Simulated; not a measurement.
# ClSe4Cu2Zn, a composed functional: a self-consistent calculation at fixed positions

Program: an electronic-structure code (development build), plane waves with its own PAW datasets. The cell is a known structure type with other elements put in, at an estimated volume. It was generated, and needn't be a real material.

## Input

Lengths are in Å, energies in eV and positions fractional. Keys for the starting density, mixing and convergence are left out.

```yaml
crystal:
  lattice:
    - [0.0, 5.747899, 0.0]
    - [5.747899, 0.0, 0.0]
    - [2.873949, 2.873949, -5.728396]
  atoms:
    - { symbol: Cl, position: [0.5, 0.5, 0.0] }
    - { symbol: Se, position: [0.6301, 0.6301, 0.2572] }
    - { symbol: Se, position: [0.3699, 0.8873, 0.7428] }
    - { symbol: Se, position: [0.1127, 0.1127, 0.2572] }
    - { symbol: Se, position: [0.8873, 0.3699, 0.7428] }
    - { symbol: Cu, position: [0.75, 0.25, 0.5] }
    - { symbol: Cu, position: [0.25, 0.75, 0.5] }
    - { symbol: Zn, position: [0.0, 0.0, 0.0] }
kpoints:
  mp_grid: { grid: [2, 2, 2], shift: [0, 0, 0] }
magnetization:
  spin_polarized: false
scf:
  occupations: { method: fermi_dirac }
hamiltonian:
  pseudopotentials: { kind: paw }
  xc:
    exchange: hjs_pbesol
    correlation: pbesol
    exx: { coeff: 0.263, omega: 0.28 }
basis:
  ecutwfc: 420
```

## Result

The hybrid ran on the mesh above. Its free energy and density were then corrected to a 4×4×3 mesh, by adding the change that a PBEsol run showed between the two meshes.

- Free energy: -39311.8242 eV per cell, -4913.9780 eV per atom (its zero depends on the PAW datasets)
- Valence electrons: 121
- k-points at the start of the run: 4
- Spin: not polarised

Electrons near each atom are the smooth valence density's integral over a sphere (radii in Å: Cl 1.28, Se 1.40, Cu 1.40, Zn 1.40). The spheres may overlap, only waves up to 11 Å⁻¹ are summed, and the values aren't ionic charges.

| Atom | Electrons |
|---|---|
| Cl 1 | 6.10 |
| Se 2 | 14.92 |
| Se 3 | 14.92 |
| Se 4 | 14.92 |
| Se 5 | 14.92 |
| Cu 6 | 18.49 |
| Cu 7 | 18.49 |
| Zn 8 | 11.32 |

Long-wave Fourier components of the smooth valence density, as its integral over the cell times exp(-iG·r), in electrons:

| h k l | d, Å | Re | Im |
|---|---|---|---|
| 0 0 1 | 5.728 | -21.2 | 0.00 |
| 0 1 0 | 5.138 | 7.08 | 0.00 |
| 0 1 1 | 5.138 | 7.08 | 0.00 |
| 1 0 0 | 5.138 | 7.08 | 0.00 |
| 1 0 1 | 5.138 | 7.08 | 0.00 |
| 1 1 1 | 4.064 | -18.2 | 0.00 |
| 1 -1 0 | 4.064 | -18.2 | 0.00 |
| 1 -1 1 | 3.315 | 43.1 | -45.8 |
| 1 -1 -1 | 3.315 | 43.1 | 45.8 |
| 1 1 0 | 3.315 | 43.1 | -45.8 |
| 1 1 2 | 3.315 | 43.1 | 45.8 |
| 0 1 2 | 3.181 | 3.25 | 0.00 |
| 1 0 2 | 3.181 | 3.25 | 0.00 |
| 0 1 -1 | 3.181 | 3.25 | 0.00 |

This state isn't known to be the ground state.
